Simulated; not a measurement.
# Ge4Pt4Se4, PBE: a self-consistent calculation at fixed positions

Program: an electronic-structure code (development build), plane waves with its own PAW datasets. The cell is disordered. It was generated, and needn't be a real material.

## Input

Lengths are in Å, energies in eV and positions fractional. Keys for the starting density, mixing and convergence are left out.

```yaml
crystal:
  lattice:
    - [5.858209, -0.539256, -0.330892]
    - [0.281604, 6.843385, 0.416705]
    - [-0.06088, 1.291733, 6.029863]
  atoms:
    - { symbol: Ge, position: [0.141064, 0.300493, 0.083743] }
    - { symbol: Ge, position: [0.384326, 0.650223, 0.925692] }
    - { symbol: Ge, position: [0.92475, 0.00338, 0.827677] }
    - { symbol: Ge, position: [0.744752, 0.911511, 0.230017] }
    - { symbol: Pt, position: [0.539934, 0.089905, 0.51021] }
    - { symbol: Pt, position: [0.369424, 0.442832, 0.597015] }
    - { symbol: Pt, position: [0.148633, 0.826691, 0.519407] }
    - { symbol: Pt, position: [0.884375, 0.394087, 0.527088] }
    - { symbol: Se, position: [0.041415, 0.67072, 0.153266] }
    - { symbol: Se, position: [0.723056, 0.709153, 0.663752] }
    - { symbol: Se, position: [0.716756, 0.401503, 0.088285] }
    - { symbol: Se, position: [0.363211, 0.020242, 0.975364] }
kpoints:
  mp_grid: { grid: [3, 3, 3], shift: [0.0, 0.5, 0.5] }
magnetization:
  spin_polarized: false
scf:
  occupations: { method: fermi_dirac }
  lower_state_search: "off"
hamiltonian:
  pseudopotentials: { kind: paw }
  xc: pbe
basis:
  ecutwfc: 420
```

## Result

- Free energy: -89143.6819 eV per cell, -7428.6402 eV per atom (its zero depends on the PAW datasets)
- Energy extrapolated to zero smearing: -89143.5584 eV per cell
- Valence electrons: 192
- k-points at the start of the run: 14
- Spin: not polarised

Electrons near each atom are the smooth valence density's integral over a sphere (radii in Å: Ge 1.40, Pt 1.40, Se 1.40). The spheres may overlap, only waves up to 11 Å⁻¹ are summed, and the values aren't ionic charges.

| Atom | Electrons |
|---|---|
| Ge 1 | 12.62 |
| Ge 2 | 12.92 |
| Ge 3 | 12.79 |
| Ge 4 | 12.79 |
| Pt 5 | 16.74 |
| Pt 6 | 16.71 |
| Pt 7 | 16.78 |
| Pt 8 | 16.74 |
| Se 9 | 15.09 |
| Se 10 | 15.03 |
| Se 11 | 14.91 |
| Se 12 | 14.97 |

Long-wave Fourier components of the smooth valence density, as the integral over the cell of the density times exp(-iG·r), in electrons:

| h k l | d, Å | Re | Im |
|---|---|---|---|
| 0 1 0 | 6.607 | -2.63 | 11.2 |
| 0 0 1 | 5.926 | -3.41 | 7.79 |
| 1 0 0 | 5.868 | 3.45 | 3.87 |
| 0 1 1 | 5.139 | -2.49 | 0.53 |
| 1 -1 0 | 4.461 | -8.68 | -8.87 |
| 1 0 -1 | 4.329 | -1.94 | 2.74 |
| 1 1 0 | 4.318 | -3.42 | 9.15 |
| 1 -1 -1 | 4.047 | 16.8 | -13.6 |
| 1 0 1 | 4.027 | 8.99 | -24.0 |
| 0 1 -1 | 3.925 | 7.67 | -2.06 |
| 1 1 1 | 3.708 | 10.9 | -2.07 |
| 1 1 -1 | 3.306 | -7.13 | -28.5 |
| 0 2 0 | 3.304 | 11.9 | 15.9 |
| 0 2 1 | 3.278 | 15.7 | -6.79 |

This state isn't known to be the ground state.
